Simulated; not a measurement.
# Zr2In2Au4, LDA: a self-consistent calculation at fixed positions

Program: an electronic-structure code (development build), plane waves with its own PAW datasets. The cell is disordered. It was generated, and needn't be a real material.

## Input

Lengths are in Å, energies in eV and positions fractional. Keys for the starting density, mixing and convergence are left out.

```yaml
crystal:
  lattice:
    - [4.624514, -0.30115, -0.211614]
    - [0.865708, 6.349059, -0.587841]
    - [-0.104491, 0.651639, 5.351871]
  atoms:
    - { symbol: Zr, position: [0.116385, 0.715784, 0.571219] }
    - { symbol: Zr, position: [0.846789, 0.131328, 0.752933] }
    - { symbol: In, position: [0.629561, 0.481723, 0.432952] }
    - { symbol: In, position: [0.598719, 0.070159, 0.220762] }
    - { symbol: Au, position: [0.142742, 0.297231, 0.358929] }
    - { symbol: Au, position: [0.182981, 0.833194, 0.071731] }
    - { symbol: Au, position: [0.690763, 0.655876, 0.992198] }
    - { symbol: Au, position: [0.303727, 0.384413, 0.917451] }
kpoints:
  mp_grid: { grid: [4, 3, 4], shift: [0.0, 0.0, 0.0] }
magnetization:
  spin_polarized: false
scf:
  occupations: { method: fermi_dirac, width: 0.0148 }
  lower_state_search: "off"
hamiltonian:
  pseudopotentials: { kind: paw }
  xc: lda
basis:
  ecutwfc: 420
```

## Result

- Free energy: -70528.8781 eV per cell, -8816.1098 eV per atom (its zero depends on the PAW datasets)
- Energy extrapolated to zero smearing: -70528.8751 eV per cell
- Valence electrons: 126
- k-points at the start of the run: 26
- Spin: not polarised

Electrons near each atom are the smooth valence density's integral over a sphere (radii in Å: Zr 1.40, In 1.40, Au 1.40). The spheres may overlap, only waves up to 11 Å⁻¹ are summed, and the values aren't ionic charges.

| Atom | Electrons |
|---|---|
| Zr 1 | 10.03 |
| Zr 2 | 10.02 |
| In 3 | 11.86 |
| In 4 | 11.73 |
| Au 5 | 18.09 |
| Au 6 | 18.10 |
| Au 7 | 18.02 |
| Au 8 | 18.05 |

Long-wave Fourier components of the smooth valence density, as its integral over the cell times exp(-iG·r), in electrons:

| h k l | d, Å | Re | Im |
|---|---|---|---|
| 0 1 0 | 6.414 | -15.0 | -2.39 |
| 0 0 1 | 5.376 | 18.5 | -12.3 |
| 1 0 0 | 4.614 | 1.43 | -11.6 |
| 0 1 1 | 4.185 | 0.47 | 11.4 |
| 0 1 -1 | 4.057 | 6.45 | 22.4 |
| 1 1 0 | 3.889 | 1.29 | 4.58 |
| 1 0 -1 | 3.638 | -5.70 | -7.93 |
| 1 -1 0 | 3.617 | 14.0 | 1.22 |
| 1 0 1 | 3.379 | -12.9 | 0.83 |
| 1 1 -1 | 3.218 | 6.01 | -7.31 |
| 0 2 0 | 3.207 | -13.0 | 5.16 |
| 1 -1 -1 | 3.113 | 13.9 | -9.33 |
| 1 1 1 | 3.087 | -9.16 | 11.9 |
| 1 -1 1 | 2.900 | 3.88 | 2.26 |

This state isn't known to be the ground state.
